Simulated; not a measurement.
# Ti2N2Br2, a composed functional: a self-consistent calculation at fixed positions

Program: an electronic-structure code (development build), plane waves with its own PAW datasets. The cell is strained, with displaced atoms. It was generated, and needn't be a real material.

## Input

Lengths are in Å, energies in eV and positions fractional. Keys for the starting density, mixing and convergence are left out.

```yaml
crystal:
  lattice:
    - [3.890957, 0.006438, 0.052416]
    - [0.005491, 3.470235, 0.102054]
    - [0.111212, 0.253901, 7.922072]
  atoms:
    - { symbol: Ti, position: [0.993016, 0.515414, 0.08103], spin: 1.0 }
    - { symbol: Ti, position: [0.495079, 0.969911, 0.921032], spin: 1.0 }
    - { symbol: "N", position: [0.994508, 0.985993, 0.959603] }
    - { symbol: "N", position: [0.492879, 0.503607, 0.061417] }
    - { symbol: Br, position: [0.009165, 0.98255, 0.331972] }
    - { symbol: Br, position: [0.50176, 0.47564, 0.674218] }
kpoints:
  mp_grid: { grid: [3, 3, 1], shift: [0, 0, 0] }
magnetization:
  spin_polarized: true
scf:
  occupations: { method: fermi_dirac }
hamiltonian:
  pseudopotentials: { kind: paw }
  xc: { exchange: pbe, correlation: pbe, exx: { coeff: 0.425 } }
basis:
  ecutwfc: 420
```

## Result

The hybrid ran on the mesh above. Its free energy and density were then corrected to a 5×5×3 mesh, by adding the change that a PBE run showed between the two meshes.

- Free energy: -11347.3069 eV per cell, -1891.2178 eV per atom (its zero depends on the PAW datasets)
- Valence electrons: 48
- k-points at the start of the run: 5
- Spin: collinear, with every site's spin moment under 0.01 μB

Electrons near each atom are the smooth valence density's integral over a sphere (radii in Å: Ti 1.40, N 1.02, Br 1.40). The spheres may overlap, only waves up to 11 Å⁻¹ are summed, and the values aren't ionic charges.

| Atom | Electrons |
|---|---|
| Ti 1 | 11.76 |
| Ti 2 | 11.54 |
| N 3 | 5.17 |
| N 4 | 5.11 |
| Br 5 | 6.14 |
| Br 6 | 6.14 |

Long-wave Fourier components of the smooth valence density, as the integral over the cell of the density times exp(-iG·r), in electrons:

| h k l | d, Å | Re | Im |
|---|---|---|---|
| 0 0 1 | 7.909 | 22.1 | -0.65 |
| 0 0 2 | 3.954 | 11.0 | -0.78 |
| 1 0 0 | 3.890 | 0.02 | -0.14 |
| 1 0 1 | 3.529 | -0.05 | -11.5 |
| 0 1 0 | 3.465 | -0.09 | 2.56 |
| 1 0 -1 | 3.453 | 0.02 | 11.5 |
| 0 1 1 | 3.248 | 0.37 | 6.06 |
| 0 1 -1 | 3.105 | -0.41 | -1.47 |
| 1 0 2 | 2.812 | 0.95 | -3.30 |
| 1 0 -2 | 2.736 | 0.14 | 3.60 |
| 0 1 2 | 2.689 | -0.33 | 19.8 |
| 0 0 3 | 2.636 | 8.78 | -1.00 |
| 1 1 0 | 2.590 | -2.11 | -0.17 |
| 1 -1 0 | 2.585 | -2.16 | -0.54 |

This state isn't known to be the ground state. A hybrid can settle in a wrong state on a partly filled d or f shell, so these values are doubtful.
